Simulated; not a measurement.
# O9BaTa2Bi2, r2SCAN: a self-consistent calculation at fixed positions

Program: an electronic-structure code (development build), plane waves with its own PAW datasets. The cell matches entry 1526608 of the Crystallography Open Database, at 1.036 times its volume per atom.

## Input

Lengths are in Å, energies in eV and positions fractional. Keys for the starting density, mixing and convergence are left out.

```yaml
crystal:
  lattice:
    - [0.0, 3.97337, 0.0]
    - [3.97337, 0.0, 0.0]
    - [1.986685, 1.986685, -12.946012]
  atoms:
    - { symbol: O, position: [0.34032, 0.34032, 0.31936] }
    - { symbol: O, position: [0.65968, 0.65968, 0.68064] }
    - { symbol: Ba, position: [0.0, 0.0, 0.0] }
    - { symbol: Ta, position: [0.412, 0.412, 0.176] }
    - { symbol: Ta, position: [0.588, 0.588, 0.824] }
    - { symbol: O, position: [0.5, 0.5, 0.0] }
    - { symbol: O, position: [0.75, 0.25, 0.5] }
    - { symbol: O, position: [0.25, 0.75, 0.5] }
    - { symbol: O, position: [0.92127, 0.42127, 0.15746] }
    - { symbol: O, position: [0.42127, 0.92127, 0.15746] }
    - { symbol: O, position: [0.07873, 0.57873, 0.84254] }
    - { symbol: O, position: [0.57873, 0.07873, 0.84254] }
    - { symbol: Bi, position: [0.20187, 0.20187, 0.59626] }
    - { symbol: Bi, position: [0.79813, 0.79813, 0.40374] }
kpoints:
  mp_grid: { grid: [5, 5, 2], shift: [0.5, 0.5, 0.0] }
magnetization:
  spin_polarized: false
scf:
  occupations: { method: fermi_dirac, width: 0.0149 }
  lower_state_search: "off"
hamiltonian:
  pseudopotentials: { kind: paw }
  xc: r2scan
basis:
  ecutwfc: 500
```

## Result

- Free energy: -55804.4942 eV per cell, -3986.0353 eV per atom (its zero depends on the PAW datasets)
- Energy extrapolated to zero smearing: -55804.4942 eV per cell
- Valence electrons: 120
- k-points at the start of the run: 18
- Spin: not polarised

Electrons near each atom are the smooth valence density's integral over a sphere (radii in Å: O 0.95, Ba 1.40, Ta 1.40, Bi 1.40). The spheres may overlap, only waves up to 11 Å⁻¹ are summed, and the values aren't ionic charges.

| Atom | Electrons |
|---|---|
| O 1 | 5.71 |
| O 2 | 5.71 |
| Ba 3 | 7.43 |
| Ta 4 | 11.78 |
| Ta 5 | 11.78 |
| O 6 | 5.70 |
| O 7 | 5.66 |
| O 8 | 5.66 |
| O 9 | 5.81 |
| O 10 | 5.81 |
| O 11 | 5.81 |
| O 12 | 5.81 |
| Bi 13 | 12.47 |
| Bi 14 | 12.47 |

Long-wave Fourier components of the smooth valence density, as its integral over the cell times exp(-iG·r), in electrons:

| h k l | d, Å | Re | Im |
|---|---|---|---|
| 0 0 1 | 12.946 | -0.91 | 0.00 |
| 0 0 2 | 6.473 | 4.34 | 0.00 |
| 0 0 3 | 4.315 | -22.3 | 0.00 |
| 0 1 0 | 3.927 | -13.7 | 0.00 |
| 0 1 1 | 3.927 | -13.7 | 0.00 |
| 1 0 0 | 3.927 | -13.7 | 0.00 |
| 1 0 1 | 3.927 | -13.7 | 0.00 |
| 0 1 2 | 3.609 | -3.60 | 0.00 |
| 0 1 -1 | 3.609 | -3.60 | 0.00 |
| 1 0 2 | 3.609 | -3.60 | 0.00 |
| 1 0 -1 | 3.609 | -3.60 | 0.00 |
| 0 0 4 | 3.236 | -13.0 | 0.00 |
| 0 1 3 | 3.152 | 25.1 | 0.00 |
| 0 1 -2 | 3.152 | 25.1 | 0.00 |

This state isn't known to be the ground state.
